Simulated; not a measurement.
# TbGe2Co2, PBE: a self-consistent calculation at fixed positions

Program: an electronic-structure code (development build), plane waves with its own PAW datasets. The cell is strained, with displaced atoms. It was generated, and needn't be a real material.

## Input

Lengths are in Å, energies in eV and positions fractional. Keys for the starting density, mixing and convergence are left out.

```yaml
crystal:
  lattice:
    - [0.010262, 4.057118, -0.000433]
    - [4.063331, 0.010262, 0.02531]
    - [2.004743, 2.034239, -5.132039]
  atoms:
    - { symbol: Tb, position: [0.959349, 0.957536, 0.03302] }
    - { symbol: Ge, position: [0.395554, 0.361087, 0.253398] }
    - { symbol: Ge, position: [0.613946, 0.610657, 0.746919] }
    - { symbol: Co, position: [0.71937, 0.170299, 0.53966] }
    - { symbol: Co, position: [0.258075, 0.769749, 0.513159] }
kpoints:
  mp_grid: { grid: [5, 5, 4], shift: [0.5, 0.5, 0.5] }
magnetization:
  spin_polarized: false
scf:
  occupations: { method: fermi_dirac, width: 0.072 }
  lower_state_search: "off"
hamiltonian:
  pseudopotentials: { kind: paw }
  xc: pbe
basis:
  ecutwfc: 420
```

## Result

- Free energy: -28782.9266 eV per cell, -5756.5853 eV per atom (its zero depends on the PAW datasets)
- Energy extrapolated to zero smearing: -28782.6260 eV per cell
- Valence electrons: 81
- k-points at the start of the run: 50
- Spin: not polarised

Electrons near each atom are the smooth valence density's integral over a sphere (radii in Å: Tb 1.40, Ge 1.40, Co 1.39). The spheres may overlap, only waves up to 11 Å⁻¹ are summed, and the values aren't ionic charges.

| Atom | Electrons |
|---|---|
| Tb 1 | 16.88 |
| Ge 2 | 13.24 |
| Ge 3 | 13.47 |
| Co 4 | 16.90 |
| Co 5 | 16.85 |

Long-wave Fourier components of the smooth valence density, as its integral over the cell times exp(-iG·r), in electrons:

| h k l | d, Å | Re | Im |
|---|---|---|---|
| 0 0 1 | 5.144 | -15.2 | 1.80 |
| 0 1 0 | 3.795 | 6.26 | 3.85 |
| 1 0 1 | 3.775 | 1.20 | 0.98 |
| 1 0 0 | 3.774 | -7.10 | 3.71 |
| 0 1 1 | 3.763 | -7.80 | -0.64 |
| 1 1 1 | 2.878 | 6.32 | 2.40 |
| 1 -1 0 | 2.864 | 5.78 | 0.51 |
| 0 1 -1 | 2.637 | 13.6 | 2.76 |
| 1 0 2 | 2.619 | 25.5 | -2.36 |
| 1 0 -1 | 2.619 | 25.5 | 5.43 |
| 0 1 2 | 2.605 | 26.6 | -0.87 |
| 0 0 2 | 2.572 | 13.1 | -11.5 |
| 1 1 0 | 2.521 | 30.3 | 10.4 |
| 1 -1 1 | 2.512 | 28.7 | -8.06 |

This state isn't known to be the ground state.
